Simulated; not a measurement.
# Rh2Sb4, BLYP: a self-consistent calculation at fixed positions

Program: an electronic-structure code (development build), plane waves with its own PAW datasets. The cell is a known structure type with other elements put in, at an estimated volume. It was generated, and needn't be a real material.

## Input

Lengths are in Å, energies in eV and positions fractional. Keys for the starting density, mixing and convergence are left out.

```yaml
crystal:
  lattice:
    - [5.76668049, 0.0, 0.0]
    - [0.0, 5.76668049, 0.0]
    - [0.0, 0.0, 3.94160959]
  atoms:
    - { symbol: Rh, position: [0.0, 0.0, 0.0] }
    - { symbol: Rh, position: [0.5, 0.5, 0.5] }
    - { symbol: Sb, position: [0.3066, 0.3066, 0.0] }
    - { symbol: Sb, position: [0.1934, 0.8066, 0.5] }
    - { symbol: Sb, position: [0.6934, 0.6934, 0.0] }
    - { symbol: Sb, position: [0.8066, 0.1934, 0.5] }
kpoints:
  mp_grid: { grid: [3, 3, 5], shift: [0.0, 0.0, 0.5] }
magnetization:
  spin_polarized: false
scf:
  occupations: { method: fermi_dirac }
  lower_state_search: "off"
hamiltonian:
  pseudopotentials: { kind: paw }
  xc: blyp
basis:
  ecutwfc: 420
```

## Result

- Free energy: -38838.0558 eV per cell, -6473.0093 eV per atom (its zero depends on the PAW datasets)
- Energy extrapolated to zero smearing: -38837.9910 eV per cell
- Valence electrons: 94
- k-points at the start of the run: 9
- Spin: not polarised

Electrons near each atom are the smooth valence density's integral over a sphere (radii in Å: Rh 1.40, Sb 1.40). The spheres may overlap, only waves up to 11 Å⁻¹ are summed, and the values aren't ionic charges.

| Atom | Electrons |
|---|---|
| Rh 1 | 16.86 |
| Rh 2 | 16.86 |
| Sb 3 | 13.30 |
| Sb 4 | 13.30 |
| Sb 5 | 13.30 |
| Sb 6 | 13.30 |

Long-wave Fourier components of the smooth valence density, as its integral over the cell times exp(-iG·r), in electrons:

| h k l | d, Å | Re | Im |
|---|---|---|---|
| 1 1 0 | 4.078 | 31.6 | 0.00 |
| 1 -1 0 | 4.078 | 31.6 | 0.00 |
| 0 1 1 | 3.254 | 9.85 | 0.00 |
| 0 1 -1 | 3.254 | 9.85 | 0.00 |
| 1 0 1 | 3.254 | 9.85 | 0.00 |
| 1 0 -1 | 3.254 | 9.85 | 0.00 |
| 0 2 0 | 2.883 | -5.18 | 0.00 |
| 2 0 0 | 2.883 | -5.18 | 0.00 |
| 1 1 1 | 2.834 | -29.7 | 0.00 |
| 1 1 -1 | 2.834 | -29.7 | 0.00 |
| 1 -1 1 | 2.834 | 29.7 | 0.00 |
| 1 -1 -1 | 2.834 | 29.7 | 0.00 |
| 1 2 0 | 2.579 | 19.0 | 0.00 |
| 1 -2 0 | 2.579 | -19.0 | 0.00 |

This state isn't known to be the ground state.
